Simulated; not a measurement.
# VF3Cs, r2SCAN: a self-consistent calculation at fixed positions

Program: an electronic-structure code (development build), plane waves with its own PAW datasets. The cell is a known structure type with other elements put in, then strained and with its atoms displaced. It was generated, and needn't be a real material.

## Input

Lengths are in Å, energies in eV and positions fractional. Keys for the starting density, mixing and convergence are left out.

```yaml
crystal:
  lattice:
    - [4.261531, 0.085527, 0.060802]
    - [0.085527, 4.354364, 0.048733]
    - [0.060802, 0.048733, 4.424644]
  atoms:
    - { symbol: V, position: [0.501999, 0.499514, 0.496267] }
    - { symbol: F, position: [0.502469, 0.510173, 0.994469] }
    - { symbol: F, position: [0.005904, 0.491869, 0.506713] }
    - { symbol: F, position: [0.491905, 0.007888, 0.506381] }
    - { symbol: Cs, position: [0.003142, 0.998271, 0.9959] }
kpoints:
  mp_grid: { grid: [4, 4, 4], shift: [0.0, 0.5, 0.5] }
magnetization:
  spin_polarized: false
scf:
  occupations: { method: fermi_dirac }
  lower_state_search: "off"
hamiltonian:
  pseudopotentials: { kind: paw }
  xc: r2scan
basis:
  ecutwfc: 500
```

## Result

- Free energy: -11036.1793 eV per cell, -2207.2359 eV per atom (its zero depends on the PAW datasets)
- Energy extrapolated to zero smearing: -11036.0458 eV per cell
- Valence electrons: 43
- k-points at the start of the run: 32
- Spin: not polarised

Electrons near each atom are the smooth valence density's integral over a sphere (radii in Å: V 1.40, F 0.96, Cs 1.40). The spheres may overlap, only waves up to 11 Å⁻¹ are summed, and the values aren't ionic charges.

| Atom | Electrons |
|---|---|
| V 1 | 11.88 |
| F 2 | 6.72 |
| F 3 | 6.73 |
| F 4 | 6.72 |
| Cs 5 | 6.72 |

Long-wave Fourier components of the smooth valence density, as its integral over the cell times exp(-iG·r), in electrons:

| h k l | d, Å | Re | Im |
|---|---|---|---|
| 0 0 1 | 4.423 | -11.3 | 0.64 |
| 0 1 0 | 4.351 | -11.3 | -0.21 |
| 1 0 0 | 4.258 | -11.3 | -0.43 |
| 0 1 1 | 3.135 | 6.17 | 1.07 |
| 1 0 1 | 3.110 | 6.12 | 0.51 |
| 1 1 0 | 3.105 | 6.08 | -0.64 |
| 0 1 -1 | 3.069 | 5.96 | 0.91 |
| 1 0 -1 | 3.026 | 5.82 | 0.32 |
| 1 -1 0 | 2.985 | 5.77 | -0.02 |
| 1 1 1 | 2.584 | 9.67 | -0.64 |
| 1 1 -1 | 2.500 | 9.28 | 0.09 |
| 1 -1 1 | 2.479 | 9.17 | 0.00 |
| 1 -1 -1 | 2.469 | 9.13 | 0.71 |
| 0 0 2 | 2.211 | 20.8 | -0.06 |

This state isn't known to be the ground state.
